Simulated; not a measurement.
# K2Nb2O6, PBE +U: a self-consistent calculation at fixed positions

Program: an electronic-structure code (development build), plane waves with its own PAW datasets. The cell is a known structure type with other elements put in, at an estimated volume. It was generated, and needn't be a real material.

## Input

Lengths are in Å, energies in eV and positions fractional. Keys for the starting density, mixing and convergence are left out.

```yaml
crystal:
  lattice:
    - [3.91647, 0.0, 0.0]
    - [0.0, 3.91647, 0.0]
    - [0.0, 0.0, 8.431752]
  atoms:
    - { symbol: K, position: [0.0, 0.0, 0.0] }
    - { symbol: K, position: [0.0, 0.0, 0.5] }
    - { symbol: Nb, position: [0.5, 0.5, 0.26255] }
    - { symbol: Nb, position: [0.5, 0.5, 0.76255] }
    - { symbol: O, position: [0.5, 0.5, 0.47545] }
    - { symbol: O, position: [0.5, 0.5, 0.97545] }
    - { symbol: O, position: [0.5, 0.0, 0.2371] }
    - { symbol: O, position: [0.5, 0.0, 0.7371] }
    - { symbol: O, position: [0.0, 0.5, 0.2371] }
    - { symbol: O, position: [0.0, 0.5, 0.7371] }
kpoints:
  mp_grid: { grid: [5, 5, 2], shift: [0.0, 0.0, 0.0] }
magnetization:
  spin_polarized: true
scf:
  occupations: { method: fermi_dirac }
hamiltonian:
  pseudopotentials: { kind: paw }
  xc: pbe
  hubbard:
    projectors: all-electron-ortho-atomic
    sites: [{ species: Nb, l: d, u_eff: 3.76 }]
    double_counting: amf
basis:
  ecutwfc: 420
```

## Result

- Free energy: -15594.9900 eV per cell, -1559.4990 eV per atom (its zero depends on the PAW datasets)
- Energy extrapolated to zero smearing: -15594.9900 eV per cell
- Valence electrons: 80
- k-points at the start of the run: 12
- Spin: collinear, with every site's spin moment under 0.01 μB

Electrons near each atom are the smooth valence density's integral over a sphere (radii in Å: K 1.40, Nb 1.40, O 0.95). The spheres may overlap, only waves up to 11 Å⁻¹ are summed, and the values aren't ionic charges.

| Atom | Electrons |
|---|---|
| K 1 | 7.92 |
| K 2 | 7.92 |
| Nb 3 | 12.28 |
| Nb 4 | 12.28 |
| O 5 | 5.77 |
| O 6 | 5.77 |
| O 7 | 5.78 |
| O 8 | 5.78 |
| O 9 | 5.78 |
| O 10 | 5.78 |

Long-wave Fourier components of the smooth valence density, as its integral over the cell times exp(-iG·r), in electrons:

| h k l | d, Å | Re | Im |
|---|---|---|---|
| 0 0 2 | 4.216 | -15.3 | 2.63 |
| 0 1 0 | 3.917 | -14.6 | 0.00 |
| 1 0 0 | 3.917 | -14.6 | 0.00 |
| 0 1 2 | 2.869 | 13.8 | -4.77 |
| 0 1 -2 | 2.869 | 13.8 | 4.77 |
| 1 0 2 | 2.869 | 13.8 | -4.77 |
| 1 0 -2 | 2.869 | 13.8 | 4.77 |
| 1 1 0 | 2.769 | 12.9 | 0.00 |
| 1 -1 0 | 2.769 | 12.9 | 0.00 |
| 1 1 2 | 2.315 | 19.3 | 6.16 |
| 1 1 -2 | 2.315 | 19.3 | -6.16 |
| 1 -1 2 | 2.315 | 19.3 | 6.16 |
| 1 -1 -2 | 2.315 | 19.3 | -6.16 |
| 0 0 4 | 2.108 | 32.0 | 5.50 |

This state isn't known to be the ground state.
